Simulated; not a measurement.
# Ag3Bi3S6, r2SCAN: a self-consistent calculation at fixed positions

Program: an electronic-structure code (development build), plane waves with its own PAW datasets. The cell matches entry 9011024 of the Crystallography Open Database, at 0.981 times its volume per atom.

## Input

Lengths are in Å, energies in eV and positions fractional. Keys for the starting density, mixing and convergence are left out.

```yaml
crystal:
  lattice:
    - [2.021755, 3.501778, 0.0]
    - [-2.021755, 3.501778, 0.0]
    - [0.0, 0.0, 18.935942]
  atoms:
    - { symbol: Ag, position: [0.0, 0.0, 0.0] }
    - { symbol: Ag, position: [0.33333, 0.33334, 0.672] }
    - { symbol: Ag, position: [0.66667, 0.66666, 0.328] }
    - { symbol: Bi, position: [0.0, 0.0, 0.5] }
    - { symbol: Bi, position: [0.33333, 0.33334, 0.163] }
    - { symbol: Bi, position: [0.66667, 0.66666, 0.837] }
    - { symbol: S, position: [0.0, 0.0, 0.253] }
    - { symbol: S, position: [0.0, 0.0, 0.747] }
    - { symbol: S, position: [0.33333, 0.33334, 0.926] }
    - { symbol: S, position: [0.66667, 0.66666, 0.074] }
    - { symbol: S, position: [0.33333, 0.33334, 0.406] }
    - { symbol: S, position: [0.66667, 0.66666, 0.594] }
kpoints:
  mp_grid: { grid: [5, 5, 1], shift: [0.0, 0.0, 0.0] }
magnetization:
  spin_polarized: false
scf:
  occupations: { method: fermi_dirac }
  lower_state_search: "off"
hamiltonian:
  pseudopotentials: { kind: paw }
  xc: r2scan
basis:
  ecutwfc: 500
```

## Result

- Free energy: -65483.2922 eV per cell, -5456.9410 eV per atom (its zero depends on the PAW datasets)
- Energy extrapolated to zero smearing: -65483.2893 eV per cell
- Valence electrons: 138
- k-points at the start of the run: 5
- Spin: not polarised

Electrons near each atom are the smooth valence density's integral over a sphere (radii in Å: Ag 1.40, Bi 1.40, S 1.32). The spheres may overlap, only waves up to 11 Å⁻¹ are summed, and the values aren't ionic charges.

| Atom | Electrons |
|---|---|
| Ag 1 | 17.97 |
| Ag 2 | 17.94 |
| Ag 3 | 17.94 |
| Bi 4 | 12.55 |
| Bi 5 | 12.58 |
| Bi 6 | 12.58 |
| S 7 | 5.27 |
| S 8 | 5.27 |
| S 9 | 5.29 |
| S 10 | 5.29 |
| S 11 | 5.24 |
| S 12 | 5.24 |

Long-wave Fourier components of the smooth valence density, as its integral over the cell times exp(-iG·r), in electrons:

| h k l | d, Å | Re | Im |
|---|---|---|---|
| 0 0 1 | 18.936 | 2.20 | 0.00 |
| 0 0 2 | 9.468 | -1.19 | 0.00 |
| 0 0 3 | 6.312 | 18.1 | 0.00 |
| 0 0 4 | 4.734 | 2.09 | 0.00 |
| 0 0 5 | 3.787 | -4.46 | 0.00 |
| 0 1 1 | 3.443 | 13.8 | 0.00 |
| 0 1 -1 | 3.443 | -0.88 | 0.00 |
| 1 0 1 | 3.443 | 13.8 | 0.00 |
| 1 0 -1 | 3.443 | -0.88 | 0.00 |
| 1 1 1 | 3.443 | -0.88 | 0.00 |
| 1 1 -1 | 3.443 | 13.8 | 0.00 |
| 0 1 2 | 3.284 | 0.95 | 0.00 |
| 0 1 -2 | 3.284 | 47.8 | 0.00 |
| 1 0 2 | 3.284 | 0.95 | 0.00 |

This state isn't known to be the ground state.
